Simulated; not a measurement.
# Ag2La2Sb4, r2SCAN: a self-consistent calculation at fixed positions

Program: an electronic-structure code (development build), plane waves with its own PAW datasets. The cell is a crystal's, with a point defect. It was generated, and needn't be a real material.

## Input

Lengths are in Å, energies in eV and positions fractional. Keys for the starting density, mixing and convergence are left out.

```yaml
crystal:
  lattice:
    - [4.391525, -0.008307, 0.005157]
    - [-0.008307, 4.417052, -0.004677]
    - [0.012762, -0.011574, 10.938563]
  atoms:
    - { symbol: Ag, position: [0.741536, 0.275796, 0.977815] }
    - { symbol: La, position: [0.217372, 0.661459, 0.030222] }
    - { symbol: Ag, position: [0.266193, 0.212462, 0.778812] }
    - { symbol: La, position: [0.734586, 0.780891, 0.249194] }
    - { symbol: Sb, position: [0.291248, 0.263514, 0.319924] }
    - { symbol: Sb, position: [0.671317, 0.773315, 0.683634] }
    - { symbol: Sb, position: [0.718002, 0.226563, 0.514869] }
    - { symbol: Sb, position: [0.240908, 0.776181, 0.519174] }
kpoints:
  mp_grid: { grid: [4, 4, 2], shift: [0.0, 0.0, 0.0] }
magnetization:
  spin_polarized: false
scf:
  occupations: { method: fermi_dirac }
  lower_state_search: "off"
hamiltonian:
  pseudopotentials: { kind: paw }
  xc: r2scan
basis:
  ecutwfc: 500
```

## Result

- Free energy: -53731.6241 eV per cell, -6716.4530 eV per atom (its zero depends on the PAW datasets)
- Energy extrapolated to zero smearing: -53731.5377 eV per cell
- Valence electrons: 120
- k-points at the start of the run: 20
- Spin: not polarised

Electrons near each atom are the smooth valence density's integral over a sphere (radii in Å: Ag 1.40, La 1.40, Sb 1.40). The spheres may overlap, only waves up to 11 Å⁻¹ are summed, and the values aren't ionic charges.

| Atom | Electrons |
|---|---|
| Ag 1 | 18.12 |
| La 2 | 8.25 |
| Ag 3 | 17.99 |
| La 4 | 8.32 |
| Sb 5 | 13.31 |
| Sb 6 | 13.22 |
| Sb 7 | 13.23 |
| Sb 8 | 13.25 |

Long-wave Fourier components of the smooth valence density, as the integral over the cell of the density times exp(-iG·r), in electrons:

| h k l | d, Å | Re | Im |
|---|---|---|---|
| 0 0 1 | 10.938 | -8.84 | 11.8 |
| 0 0 2 | 5.469 | 7.72 | 2.66 |
| 0 1 0 | 4.417 | 3.17 | -18.8 |
| 1 0 0 | 4.391 | -11.7 | -0.99 |
| 0 1 -1 | 4.099 | -11.8 | -17.3 |
| 0 1 1 | 4.093 | -5.35 | -6.85 |
| 1 0 1 | 4.079 | 4.36 | 3.74 |
| 1 0 -1 | 4.072 | 5.57 | 10.9 |
| 0 0 3 | 3.646 | 10.3 | 1.82 |
| 0 1 -2 | 3.440 | -31.4 | -1.06 |
| 0 1 2 | 3.433 | 19.4 | -2.73 |
| 1 0 2 | 3.428 | 18.1 | 17.8 |
| 1 0 -2 | 3.420 | -7.18 | 16.5 |
| 1 -1 0 | 3.120 | -2.05 | -3.06 |

This state isn't known to be the ground state.
